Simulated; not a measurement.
# Tl2CdGeSe4, PBE: a self-consistent calculation at fixed positions

Program: an electronic-structure code (development build), plane waves with its own PAW datasets. The cell is a known structure type with other elements put in, then strained and with its atoms displaced. It was generated, and needn't be a real material.

## Input

Lengths are in Å, energies in eV and positions fractional. Keys for the starting density, mixing and convergence are left out.

```yaml
crystal:
  lattice:
    - [-4.00104, 3.960592, 3.532369]
    - [3.966493, -4.017354, 3.558303]
    - [4.15942, 4.175735, -3.598632]
  atoms:
    - { symbol: Tl, position: [0.517496, 0.023738, 0.523963] }
    - { symbol: Tl, position: [0.039251, 0.52522, 0.499161] }
    - { symbol: Cd, position: [0.514543, 0.500345, 0.024938] }
    - { symbol: Ge, position: [0.019984, 0.0269, 0.006786] }
    - { symbol: Se, position: [0.41265, 0.398093, 0.339196] }
    - { symbol: Se, position: [0.545432, 0.923929, 0.007076] }
    - { symbol: Se, position: [0.066923, 0.051314, 0.632545] }
    - { symbol: Se, position: [0.944535, 0.578599, 0.994507] }
kpoints:
  mp_grid: { grid: [4, 4, 3], shift: [0.5, 0.0, 0.0] }
magnetization:
  spin_polarized: false
scf:
  occupations: { method: fermi_dirac }
  lower_state_search: "off"
hamiltonian:
  pseudopotentials: { kind: paw }
  xc: pbe
basis:
  ecutwfc: 420
```

## Result

- Free energy: -57316.2145 eV per cell, -7164.5268 eV per atom (its zero depends on the PAW datasets)
- Energy extrapolated to zero smearing: -57316.1840 eV per cell
- Valence electrons: 124
- k-points at the start of the run: 24
- Spin: not polarised

Electrons near each atom are the smooth valence density's integral over a sphere (radii in Å: Tl 1.40, Cd 1.40, Ge 1.40, Se 1.40). The spheres may overlap, only waves up to 11 Å⁻¹ are summed, and the values aren't ionic charges.

| Atom | Electrons |
|---|---|
| Tl 1 | 11.14 |
| Tl 2 | 11.14 |
| Cd 3 | 18.62 |
| Ge 4 | 12.53 |
| Se 5 | 14.94 |
| Se 6 | 14.77 |
| Se 7 | 14.81 |
| Se 8 | 14.81 |

Long-wave Fourier components of the smooth valence density, as its integral over the cell times exp(-iG·r), in electrons:

| h k l | d, Å | Re | Im |
|---|---|---|---|
| 0 0 1 | 5.861 | 19.9 | -3.39 |
| 1 -1 0 | 5.638 | 17.1 | -3.96 |
| 0 1 -1 | 5.386 | -4.45 | -3.72 |
| 1 0 -1 | 5.366 | -5.59 | -3.30 |
| 0 1 0 | 5.316 | -3.26 | -1.58 |
| 1 0 0 | 5.302 | -4.97 | -5.57 |
| 1 -1 1 | 4.066 | 11.8 | -6.04 |
| 1 -1 -1 | 4.061 | 10.7 | 4.81 |
| 1 1 -1 | 3.545 | -7.09 | -9.62 |
| 0 1 -2 | 3.301 | -3.14 | 32.1 |
| 1 0 -2 | 3.295 | -1.63 | 21.0 |
| 0 1 1 | 3.253 | -9.41 | 32.9 |
| 1 0 1 | 3.251 | -7.58 | 32.0 |
| 1 -2 1 | 3.208 | -3.14 | 36.4 |

This state isn't known to be the ground state.
